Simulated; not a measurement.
# SiCsI3, PBE: a self-consistent calculation at fixed positions

Program: an electronic-structure code (development build), plane waves with its own PAW datasets. The cell is a known structure type with other elements put in, then strained and with its atoms displaced. It was generated, and needn't be a real material.

## Input

Lengths are in Å, energies in eV and positions fractional. Keys for the starting density, mixing and convergence are left out.

```yaml
crystal:
  lattice:
    - [6.121316, 0.113445, -0.011308]
    - [0.113445, 6.076991, -0.073919]
    - [-0.011308, -0.073919, 6.127417]
  atoms:
    - { symbol: Si, position: [0.958566, 0.031372, 0.016998] }
    - { symbol: Cs, position: [0.505008, 0.511855, 0.473858] }
    - { symbol: I, position: [0.471679, 0.000917, 0.003383] }
    - { symbol: I, position: [0.960658, 0.512667, 0.980606] }
    - { symbol: I, position: [0.968087, 0.009462, 0.473039] }
kpoints:
  mp_grid: { grid: [3, 3, 3], shift: [0.0, 0.5, 0.5] }
magnetization:
  spin_polarized: false
scf:
  occupations: { method: gaussian, width: 0.0183 }
  lower_state_search: "off"
hamiltonian:
  pseudopotentials: { kind: paw }
  xc: pbe
basis:
  ecutwfc: 420
```

## Result

- Free energy: -28848.6166 eV per cell, -5769.7233 eV per atom (its zero depends on the PAW datasets)
- Energy extrapolated to zero smearing: -28848.6166 eV per cell
- Valence electrons: 64
- k-points at the start of the run: 14
- Spin: not polarised

Electrons near each atom are the smooth valence density's integral over a sphere (radii in Å: Si 1.40, Cs 1.40, I 1.40). The spheres may overlap, only waves up to 11 Å⁻¹ are summed, and the values aren't ionic charges.

| Atom | Electrons |
|---|---|
| Si 1 | 2.67 |
| Cs 2 | 6.67 |
| I 3 | 15.05 |
| I 4 | 15.07 |
| I 5 | 15.08 |

Long-wave Fourier components of the smooth valence density, as its integral over the cell times exp(-iG·r), in electrons:

| h k l | d, Å | Re | Im |
|---|---|---|---|
| 0 0 1 | 6.126 | 11.2 | -2.39 |
| 1 0 0 | 6.118 | 10.4 | 4.88 |
| 0 1 0 | 6.072 | 10.9 | 0.15 |
| 1 1 0 | 4.392 | -5.80 | -3.02 |
| 0 1 -1 | 4.366 | -5.58 | 4.39 |
| 1 0 -1 | 4.335 | -6.07 | -1.64 |
| 1 0 1 | 4.322 | -5.91 | -1.09 |
| 0 1 1 | 4.262 | -6.05 | -2.45 |
| 1 -1 0 | 4.232 | -5.78 | -2.13 |
| 1 1 -1 | 3.603 | -37.2 | -1.10 |
| 1 1 1 | 3.537 | -35.9 | -8.82 |
| 1 -1 1 | 3.506 | -34.5 | -11.9 |
| 1 -1 -1 | 3.458 | -36.1 | -4.43 |
| 0 0 2 | 3.063 | 33.9 | 6.33 |

This state isn't known to be the ground state.
